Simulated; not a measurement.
# Ho2Te6, a composed functional: a self-consistent calculation at fixed positions

Program: an electronic-structure code (development build), plane waves with its own PAW datasets. The cell is a known structure type with other elements put in, at an estimated volume. It was generated, and needn't be a real material.

## Input

Lengths are in Å, energies in eV and positions fractional. Keys for the starting density, mixing and convergence are left out.

```yaml
crystal:
  lattice:
    - [4.3171324, 0.0, 0.0]
    - [2.15856671, -12.75548597, 0.0]
    - [0.0, 0.0, -4.31864655]
  atoms:
    - { symbol: Ho, position: [0.3298, 0.3404, 0.25] }
    - { symbol: Ho, position: [0.6702, 0.6596, 0.75] }
    - { symbol: Te, position: [0.20566, 0.58868, 0.25] }
    - { symbol: Te, position: [0.79434, 0.41132, 0.75] }
    - { symbol: Te, position: [0.92803, 0.14394, 0.25] }
    - { symbol: Te, position: [0.07197, 0.85606, 0.75] }
    - { symbol: Te, position: [0.42816, 0.14368, 0.75] }
    - { symbol: Te, position: [0.57184, 0.85632, 0.25] }
kpoints:
  mp_grid: { grid: [4, 2, 4], shift: [0.0, 0.5, 0.0] }
magnetization:
  spin_polarized: false
scf:
  occupations: { method: fermi_dirac, width: 0.1084 }
  lower_state_search: standard
hamiltonian:
  pseudopotentials: { kind: paw }
  xc: { exchange: r2scan, correlation: pbe }
basis:
  ecutwfc: 500
```

## Result

- Free energy: -64626.7861 eV per cell, -8078.3483 eV per atom (its zero depends on the PAW datasets)
- Energy extrapolated to zero smearing: -64626.3717 eV per cell
- Valence electrons: 138
- k-points at the start of the run: 12
- Spin: not polarised

Electrons near each atom are the smooth valence density's integral over a sphere (radii in Å: Ho 1.40, Te 1.40). The spheres may overlap, only waves up to 11 Å⁻¹ are summed, and the values aren't ionic charges.

| Atom | Electrons |
|---|---|
| Ho 1 | 18.77 |
| Ho 2 | 18.77 |
| Te 3 | 14.22 |
| Te 4 | 14.22 |
| Te 5 | 14.05 |
| Te 6 | 14.05 |
| Te 7 | 14.05 |
| Te 8 | 14.05 |

Long-wave Fourier components of the smooth valence density, as its integral over the cell times exp(-iG·r), in electrons:

| h k l | d, Å | Re | Im |
|---|---|---|---|
| 0 1 0 | 12.755 | -9.91 | 0.00 |
| 0 2 0 | 6.378 | -16.2 | 0.00 |
| 1 0 0 | 4.257 | -9.02 | 0.00 |
| 1 1 0 | 4.257 | -9.00 | 0.00 |
| 0 3 0 | 4.252 | -8.28 | 0.00 |
| 0 1 1 | 4.091 | -14.5 | 0.00 |
| 0 1 -1 | 4.091 | 14.5 | 0.00 |
| 1 2 0 | 3.849 | 14.1 | 0.00 |
| 1 -1 0 | 3.849 | 14.1 | 0.00 |
| 0 2 1 | 3.576 | 7.73 | 0.00 |
| 0 2 -1 | 3.576 | -7.73 | 0.00 |
| 1 3 0 | 3.296 | 3.08 | 0.00 |
| 1 -2 0 | 3.296 | 3.10 | 0.00 |
| 0 4 0 | 3.189 | -64.7 | 0.00 |

This state isn't known to be the ground state.
